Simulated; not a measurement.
# In2Fe4O8, r2SCAN: a self-consistent calculation at fixed positions

Program: an electronic-structure code (development build), plane waves with its own PAW datasets. The cell is a known structure type with other elements put in, at an estimated volume. It was generated, and needn't be a real material.

## Input

Lengths are in Å, energies in eV and positions fractional. Keys for the starting density, mixing and convergence are left out.

```yaml
crystal:
  lattice:
    - [0.0, 4.40678885, 4.40678885]
    - [4.40678885, 0.0, 4.40678885]
    - [4.40678885, 4.40678885, 0.0]
  atoms:
    - { symbol: In, position: [0.125, 0.125, 0.125] }
    - { symbol: In, position: [0.875, 0.875, 0.875] }
    - { symbol: Fe, position: [0.5, 0.5, 0.5] }
    - { symbol: Fe, position: [0.0, 0.5, 0.5] }
    - { symbol: Fe, position: [0.5, 0.5, 0.0] }
    - { symbol: Fe, position: [0.5, 0.0, 0.5] }
    - { symbol: O, position: [0.2466, 0.2466, 0.2466] }
    - { symbol: O, position: [0.2398, 0.7534, 0.7534] }
    - { symbol: O, position: [0.2466, 0.2466, 0.7602] }
    - { symbol: O, position: [0.7534, 0.2398, 0.7534] }
    - { symbol: O, position: [0.7602, 0.2466, 0.2466] }
    - { symbol: O, position: [0.7534, 0.7534, 0.7534] }
    - { symbol: O, position: [0.2466, 0.7602, 0.2466] }
    - { symbol: O, position: [0.7534, 0.7534, 0.2398] }
kpoints:
  mp_grid: { grid: [4, 4, 4], shift: [0.0, 0.0, 0.0] }
magnetization:
  spin_polarized: false
scf:
  occupations: { method: cold, width: 0.0563 }
  lower_state_search: "off"
hamiltonian:
  pseudopotentials: { kind: paw }
  xc: r2scan
basis:
  ecutwfc: 500
```

## Result

- Free energy: -33701.9888 eV per cell, -2407.2849 eV per atom (its zero depends on the PAW datasets)
- Energy extrapolated to zero smearing: -33701.9908 eV per cell
- Valence electrons: 138
- k-points at the start of the run: 8
- Spin: not polarised

Electrons near each atom are the smooth valence density's integral over a sphere (radii in Å: In 1.40, Fe 1.40, O 0.95). The spheres may overlap, only waves up to 11 Å⁻¹ are summed, and the values aren't ionic charges.

| Atom | Electrons |
|---|---|
| In 1 | 12.86 |
| In 2 | 12.86 |
| Fe 3 | 15.15 |
| Fe 4 | 15.15 |
| Fe 5 | 15.15 |
| Fe 6 | 15.15 |
| O 7 | 5.71 |
| O 8 | 5.71 |
| O 9 | 5.71 |
| O 10 | 5.71 |
| O 11 | 5.71 |
| O 12 | 5.71 |
| O 13 | 5.71 |
| O 14 | 5.71 |

Long-wave Fourier components of the smooth valence density, as its integral over the cell times exp(-iG·r), in electrons:

| h k l | d, Å | Re | Im |
|---|---|---|---|
| 0 0 1 | 5.088 | -11.8 | 0.00 |
| 0 1 0 | 5.088 | -11.8 | 0.00 |
| 1 0 0 | 5.088 | -11.8 | 0.00 |
| 1 1 1 | 5.088 | 11.8 | 0.00 |
| 1 2 1 | 3.116 | -15.5 | 0.00 |
| 2 1 1 | 3.116 | -15.5 | 0.00 |
| 0 1 -1 | 3.116 | 15.5 | 0.00 |
| 1 0 -1 | 3.116 | 15.5 | 0.00 |
| 1 1 2 | 3.116 | -15.5 | 0.00 |
| 1 -1 0 | 3.116 | 15.5 | 0.00 |
| 0 1 2 | 2.657 | -31.0 | 0.00 |
| 0 2 1 | 2.657 | -31.0 | 0.00 |
| 1 0 2 | 2.657 | -31.0 | 0.00 |
| 1 1 -1 | 2.657 | 31.0 | 0.00 |

This state isn't known to be the ground state.
